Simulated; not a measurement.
# K4Ge2As4, RPBE: a self-consistent calculation at fixed positions

Program: an electronic-structure code (development build), plane waves with its own PAW datasets. The cell is a known structure type with other elements put in, at an estimated volume, with no exact symmetry. It was generated, and needn't be a real material.

## Input

Lengths are in Å, energies in eV and positions fractional. Keys for the starting density, mixing and convergence are left out.

```yaml
crystal:
  lattice:
    - [-0.13233578, 0.04137626, 6.35507687]
    - [6.52436177, -3.5324387, 3.02101751]
    - [6.5890917, 3.40457535, -3.28965014]
  atoms:
    - { symbol: K, position: [0.343267, 0.018936, 0.699656] }
    - { symbol: K, position: [0.667729, 0.98349, 0.318703] }
    - { symbol: K, position: [0.160382, 0.686849, 0.021413] }
    - { symbol: K, position: [0.832916, 0.302502, 0.974689] }
    - { symbol: Ge, position: [0.245615, 0.514217, 0.493794] }
    - { symbol: Ge, position: [0.75181, 0.487646, 0.498849] }
    - { symbol: As, position: [0.340503, 0.77208, 0.43851] }
    - { symbol: As, position: [0.689812, 0.214605, 0.577545] }
    - { symbol: As, position: [0.180632, 0.433199, 0.780592] }
    - { symbol: As, position: [0.837677, 0.558502, 0.235549] }
kpoints:
  mp_grid: { grid: [4, 3, 3], shift: [0.5, 0.5, 0.5] }
magnetization:
  spin_polarized: false
scf:
  occupations: { method: gaussian, width: 0.0443 }
  lower_state_search: "off"
hamiltonian:
  pseudopotentials: { kind: paw }
  xc: rpbe
basis:
  ecutwfc: 420
```

## Result

- Free energy: -34220.9208 eV per cell, -3422.0921 eV per atom (its zero depends on the PAW datasets)
- Energy extrapolated to zero smearing: -34220.9208 eV per cell
- Valence electrons: 124
- k-points at the start of the run: 18
- Spin: not polarised

Electrons near each atom are the smooth valence density's integral over a sphere (radii in Å: K 1.40, Ge 1.40, As 1.40). The spheres may overlap, only waves up to 11 Å⁻¹ are summed, and the values aren't ionic charges.

| Atom | Electrons |
|---|---|
| K 1 | 7.83 |
| K 2 | 7.84 |
| K 3 | 7.84 |
| K 4 | 7.84 |
| Ge 5 | 13.20 |
| Ge 6 | 13.23 |
| As 7 | 14.20 |
| As 8 | 14.21 |
| As 9 | 14.14 |
| As 10 | 14.22 |

Long-wave Fourier components of the smooth valence density, as its integral over the cell times exp(-iG·r), in electrons:

| h k l | d, Å | Re | Im |
|---|---|---|---|
| 0 1 1 | 6.552 | 31.9 | 0.29 |
| 0 1 0 | 6.208 | -35.7 | -0.63 |
| 0 0 1 | 6.110 | -36.4 | 0.99 |
| 1 0 -1 | 5.809 | -0.03 | -0.93 |
| 1 1 0 | 5.625 | 2.07 | 0.41 |
| 1 0 0 | 4.725 | 0.81 | 0.80 |
| 1 1 -1 | 4.668 | -0.66 | 0.48 |
| 1 -1 -1 | 3.914 | 22.2 | -2.27 |
| 1 0 -2 | 3.833 | -18.7 | 0.11 |
| 1 2 0 | 3.771 | 16.4 | -0.91 |
| 1 1 1 | 3.756 | -20.3 | 3.13 |
| 0 2 1 | 3.734 | -23.6 | -0.16 |
| 0 1 2 | 3.671 | -23.1 | -0.61 |
| 1 -1 -2 | 3.670 | -1.52 | 1.88 |

This state isn't known to be the ground state.
